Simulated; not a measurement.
# Ru2Sn8Mg2, a composed functional: a self-consistent calculation at fixed positions

Program: an electronic-structure code (development build), plane waves with its own PAW datasets. The cell is a slab in vacuum. It was generated, and needn't be a real material.

## Input

Lengths are in Å, energies in eV and positions fractional. Keys for the starting density, mixing and convergence are left out.

```yaml
crystal:
  lattice:
    - [9.560568, 0.0, 0.0]
    - [-0.303861, 7.271421, 0.0]
    - [0.0, 0.0, 15.078936]
  atoms:
    - { symbol: Ru, position: [0.967205, 0.684906, 0.100492], spin: 2.0 }
    - { symbol: Ru, position: [0.470178, 0.695692, 0.109478], spin: 2.0 }
    - { symbol: Sn, position: [0.213206, 0.655373, 0.216026], spin: 0.0 }
    - { symbol: Sn, position: [0.377947, 0.361452, 0.044324], spin: 0.0 }
    - { symbol: Sn, position: [0.729655, 0.494706, 0.11098], spin: 0.0 }
    - { symbol: Sn, position: [0.054532, 0.382366, 0.036319], spin: 0.0 }
    - { symbol: Sn, position: [0.370201, 0.028442, 0.176804], spin: 0.0 }
    - { symbol: Sn, position: [0.737948, 0.910475, 0.103882], spin: 0.0 }
    - { symbol: Sn, position: [0.075822, 0.019693, 0.189287], spin: 0.0 }
    - { symbol: Sn, position: [0.252778, 0.738969, 0.01218], spin: 0.0 }
    - { symbol: Mg, position: [0.477061, 0.396245, 0.240154], spin: 0.0 }
    - { symbol: Mg, position: [0.953867, 0.399516, 0.234907], spin: 0.0 }
kpoints:
  mp_grid: { grid: [2, 3, 1], shift: [0.5, 0.5, 0.0] }
magnetization:
  spin_polarized: true
scf:
  occupations: { method: fermi_dirac }
hamiltonian:
  pseudopotentials: { kind: paw }
  xc: { exchange: { slater: 0.34, rpbe: 0.66 }, correlation: lyp }
basis:
  ecutwfc: 420
```

## Result

- Free energy: -63131.8144 eV per cell, -5260.9845 eV per atom (its zero depends on the PAW datasets)
- Energy extrapolated to zero smearing: -63131.6533 eV per cell
- Valence electrons: 164
- k-points at the start of the run: 3
- Spin: collinear, with every site's spin moment under 0.01 μB

Electrons near each atom are the smooth valence density's integral over a sphere (radii in Å: Ru 1.40, Sn 1.40, Mg 1.40). The spheres may overlap, only waves up to 11 Å⁻¹ are summed, and the values aren't ionic charges.

| Atom | Electrons |
|---|---|
| Ru 1 | 15.07 |
| Ru 2 | 15.03 |
| Sn 3 | 12.21 |
| Sn 4 | 12.18 |
| Sn 5 | 12.24 |
| Sn 6 | 12.21 |
| Sn 7 | 12.23 |
| Sn 8 | 12.09 |
| Sn 9 | 12.19 |
| Sn 10 | 12.22 |
| Mg 11 | 8.76 |
| Mg 12 | 8.78 |

Long-wave Fourier components of the smooth valence density, as the integral over the cell of the density times exp(-iG·r), in electrons:

| h k l | d, Å | Re | Im |
|---|---|---|---|
| 0 0 1 | 15.079 | 102 | -102 |
| 1 0 0 | 9.552 | 5.35 | -27.3 |
| 1 0 1 | 8.069 | -10.8 | -17.1 |
| 1 0 -1 | 8.069 | 15.5 | -10.9 |
| 0 0 2 | 7.540 | 0.86 | -94.1 |
| 0 1 0 | 7.271 | -27.6 | 23.7 |
| 0 1 1 | 6.550 | -7.05 | 32.0 |
| 0 1 -1 | 6.550 | -31.9 | 9.59 |
| 1 0 2 | 5.918 | -1.03 | 1.72 |
| 1 0 -2 | 5.918 | -1.45 | 1.74 |
| 1 -1 0 | 5.906 | -6.57 | -2.09 |
| 1 1 0 | 5.673 | 2.95 | -0.73 |
| 1 -1 1 | 5.499 | -10.6 | 5.70 |
| 1 -1 -1 | 5.499 | 5.58 | 1.72 |

This state isn't known to be the ground state.
